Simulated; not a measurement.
# GeBa2N4, LDA: a self-consistent calculation at fixed positions

Program: an electronic-structure code (development build), plane waves with its own PAW datasets. The cell is a slab in vacuum. It was generated, and needn't be a real material.

## Input

Lengths are in Å, energies in eV and positions fractional. Keys for the starting density, mixing and convergence are left out.

```yaml
crystal:
  lattice:
    - [3.944612, 0.0, 0.0]
    - [-0.223217, 4.146648, 0.0]
    - [0.0, 0.0, 19.12510188]
  atoms:
    - { symbol: Ge, position: [0.22748, 0.199319, 0.50274908] }
    - { symbol: Ba, position: [0.744055, 0.680613, 0.60772903] }
    - { symbol: Ba, position: [0.731982, 0.755504, 0.40287166] }
    - { symbol: "N", position: [0.215005, 0.738183, 0.50821912] }
    - { symbol: "N", position: [0.742482, 0.195926, 0.51241498] }
    - { symbol: "N", position: [0.246005, 0.249988, 0.386383] }
    - { symbol: "N", position: [0.188291, 0.222026, 0.61361701] }
kpoints:
  mp_grid: { grid: [5, 4, 1], shift: [0.5, 0.0, 0.0] }
magnetization:
  spin_polarized: false
scf:
  occupations: { method: fermi_dirac }
hamiltonian:
  pseudopotentials: { kind: paw }
  xc: lda
basis:
  ecutwfc: 420
efield:
  axis: 3
  dipole_correction: true
```

## Result

- Free energy: -17267.0971 eV per cell, -2466.7282 eV per atom (its zero depends on the PAW datasets)
- Energy extrapolated to zero smearing: -17266.9570 eV per cell
- Valence electrons: 54
- k-points at the start of the run: 11
- Spin: not polarised

Electrons near each atom are the smooth valence density's integral over a sphere (radii in Å: Ge 1.40, Ba 1.40, N 1.02). The spheres may overlap, only waves up to 11 Å⁻¹ are summed, and the values aren't ionic charges.

| Atom | Electrons |
|---|---|
| Ge 1 | 13.66 |
| Ba 2 | 7.44 |
| Ba 3 | 7.42 |
| N 4 | 4.68 |
| N 5 | 4.70 |
| N 6 | 4.45 |
| N 7 | 4.48 |

Long-wave Fourier components of the smooth valence density, as its integral over the cell times exp(-iG·r), in electrons:

| h k l | d, Å | Re | Im |
|---|---|---|---|
| 0 0 1 | 19.125 | -46.8 | 1.39 |
| 0 0 2 | 9.563 | 29.4 | -2.07 |
| 0 0 3 | 6.375 | -11.3 | 1.95 |
| 0 0 4 | 4.781 | 0.99 | -1.62 |
| 0 1 0 | 4.147 | 3.16 | -8.27 |
| 0 1 1 | 4.053 | -3.21 | 7.39 |
| 0 1 -1 | 4.053 | -3.65 | 9.12 |
| 1 0 0 | 3.939 | 3.11 | -8.36 |
| 1 0 1 | 3.858 | -3.25 | 9.67 |
| 1 0 -1 | 3.858 | -2.39 | 7.24 |
| 0 0 5 | 3.825 | -1.00 | 1.76 |
| 0 1 2 | 3.804 | 3.37 | -7.00 |
| 0 1 -2 | 3.804 | 4.72 | -9.42 |
| 1 0 2 | 3.642 | 2.49 | -10.5 |

This state isn't known to be the ground state.
